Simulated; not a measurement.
# F6YCs2Na, r2SCAN: a self-consistent calculation at fixed positions

Program: an electronic-structure code (development build), plane waves with its own PAW datasets. The cell is strained, with displaced atoms. It was generated, and needn't be a real material.

## Input

Lengths are in Å, energies in eV and positions fractional. Keys for the starting density, mixing and convergence are left out.

```yaml
crystal:
  lattice:
    - [-0.08805, 4.680623, 4.35626]
    - [4.674088, -0.164033, 4.432244]
    - [4.626209, 4.708727, -0.116154]
  atoms:
    - { symbol: F, position: [0.733906, 0.221185, 0.280248] }
    - { symbol: F, position: [0.240589, 0.749682, 0.24548] }
    - { symbol: F, position: [0.274998, 0.736714, 0.724885] }
    - { symbol: F, position: [0.775248, 0.227459, 0.760098] }
    - { symbol: F, position: [0.233346, 0.273583, 0.748926] }
    - { symbol: F, position: [0.756041, 0.744, 0.254397] }
    - { symbol: "Y", position: [0.994299, 0.999613, 0.013846] }
    - { symbol: Cs, position: [0.272809, 0.245868, 0.248663] }
    - { symbol: Cs, position: [0.769272, 0.744737, 0.735699] }
    - { symbol: Na, position: [0.484175, 0.525677, 0.492828] }
kpoints:
  mp_grid: { grid: [4, 4, 4], shift: [0.0, 0.5, 0.0] }
magnetization:
  spin_polarized: false
scf:
  occupations: { method: cold, width: 0.0192 }
  lower_state_search: "off"
hamiltonian:
  pseudopotentials: { kind: paw }
  xc: r2scan
basis:
  ecutwfc: 500
```

## Result

- Free energy: -21596.3448 eV per cell, -2159.6345 eV per atom (its zero depends on the PAW datasets)
- Energy extrapolated to zero smearing: -21596.3448 eV per cell
- Valence electrons: 80
- k-points at the start of the run: 32
- Spin: not polarised

Electrons near each atom are the smooth valence density's integral over a sphere (radii in Å: F 0.96, Y 1.40, Cs 1.40, Na 1.40). The spheres may overlap, only waves up to 11 Å⁻¹ are summed, and the values aren't ionic charges.

| Atom | Electrons |
|---|---|
| F 1 | 6.71 |
| F 2 | 6.72 |
| F 3 | 6.70 |
| F 4 | 6.71 |
| F 5 | 6.72 |
| F 6 | 6.73 |
| Y 7 | 8.73 |
| Cs 8 | 6.68 |
| Cs 9 | 6.68 |
| Na 10 | 8.48 |

Long-wave Fourier components of the smooth valence density, as the integral over the cell of the density times exp(-iG·r), in electrons:

| h k l | d, Å | Re | Im |
|---|---|---|---|
| 0 1 0 | 5.459 | 0.55 | 1.52 |
| 0 0 1 | 5.392 | -2.34 | -0.98 |
| 1 0 0 | 5.340 | 0.68 | -0.50 |
| 1 1 1 | 5.211 | 1.82 | -0.25 |
| 1 0 1 | 4.772 | 17.3 | 2.24 |
| 0 1 1 | 4.693 | 17.2 | -4.06 |
| 1 1 0 | 4.449 | 17.0 | 2.78 |
| 1 -1 0 | 3.395 | 8.42 | 5.17 |
| 0 1 -1 | 3.324 | 7.80 | 0.13 |
| 1 1 2 | 3.298 | 8.29 | -1.81 |
| 1 0 -1 | 3.244 | 8.19 | -0.90 |
| 1 2 1 | 3.213 | 7.95 | -2.28 |
| 2 1 1 | 3.188 | 7.63 | 0.45 |
| 1 -1 1 | 2.910 | -4.91 | -2.22 |

This state isn't known to be the ground state.
